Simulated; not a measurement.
# Ga2Se4Tl2, revPBE with spin-orbit coupling: a self-consistent calculation at fixed positions

Program: an electronic-structure code (development build), plane waves with its own PAW datasets. The cell is a known structure type with other elements put in, at an estimated volume, with no exact symmetry. It was generated, and needn't be a real material.

## Input

Lengths are in Å, energies in eV and positions fractional. Keys for the starting density, mixing and convergence are left out.

```yaml
crystal:
  lattice:
    - [0.10231127, -0.03897525, 6.60827812]
    - [4.19450123, -4.07111037, 3.39087562]
    - [3.96428225, 3.94320267, -3.26525661]
  atoms:
    - { symbol: Ga, position: [0.762552, 0.494124, 0.507892] }
    - { symbol: Ga, position: [0.25624, 0.498831, 0.501479] }
    - { symbol: Se, position: [0.680623, 0.49561, 0.845233] }
    - { symbol: Se, position: [0.172378, 0.155193, 0.502586] }
    - { symbol: Se, position: [0.319119, 0.507314, 0.157711] }
    - { symbol: Se, position: [0.828951, 0.835845, 0.499958] }
    - { symbol: Tl, position: [0.238654, 0.009553, 0.992631] }
    - { symbol: Tl, position: [0.75856, 0.995787, 0.998159] }
kpoints:
  mp_grid: { grid: [4, 3, 3], shift: [0.0, 0.0, 0.5] }
magnetization:
  noncollinear: true
  spin_orbit: true
scf:
  occupations: { method: fermi_dirac, width: 0.0116 }
hamiltonian:
  pseudopotentials: { kind: paw_fr }
  xc: revpbe
basis:
  ecutwfc: 420
```

## Result

- Free energy: -52453.4966 eV per cell, -6556.6871 eV per atom (its zero depends on the PAW datasets)
- Energy extrapolated to zero smearing: -52453.4966 eV per cell
- Valence electrons: 116
- k-points at the start of the run: 19
- Spin: spinor wavefunctions, with every site's spin moment under 0.01 μB

Electrons near each atom are the smooth valence density's integral over a sphere (radii in Å: Ga 1.40, Se 1.40, Tl 1.40). The spheres may overlap, only waves up to 11 Å⁻¹ are summed, and the values aren't ionic charges.

| Atom | Electrons |
|---|---|
| Ga 1 | 11.89 |
| Ga 2 | 11.87 |
| Se 3 | 14.97 |
| Se 4 | 14.96 |
| Se 5 | 14.95 |
| Se 6 | 14.96 |
| Tl 7 | 11.15 |
| Tl 8 | 11.14 |

Long-wave Fourier components of the smooth valence density, as its integral over the cell times exp(-iG·r), in electrons:

| h k l | d, Å | Re | Im |
|---|---|---|---|
| 0 1 0 | 5.792 | -14.8 | -0.17 |
| 0 0 1 | 5.612 | -14.3 | 1.35 |
| 1 1 0 | 5.211 | -0.68 | -0.43 |
| 1 1 -1 | 5.114 | -0.47 | 0.42 |
| 1 0 0 | 5.059 | 3.10 | -0.08 |
| 1 0 -1 | 5.057 | 2.03 | 0.07 |
| 0 1 1 | 4.076 | 11.6 | 0.04 |
| 0 1 -1 | 3.986 | 9.46 | -0.26 |
| 2 1 -1 | 3.303 | 12.3 | 2.37 |
| 1 2 0 | 3.258 | -34.6 | -0.98 |
| 1 2 -1 | 3.211 | 33.0 | 1.32 |
| 1 1 1 | 3.179 | 34.7 | -0.23 |
| 1 -1 -1 | 3.169 | -33.4 | 0.28 |
| 1 -1 0 | 3.147 | 32.0 | -0.55 |

This state isn't known to be the ground state.
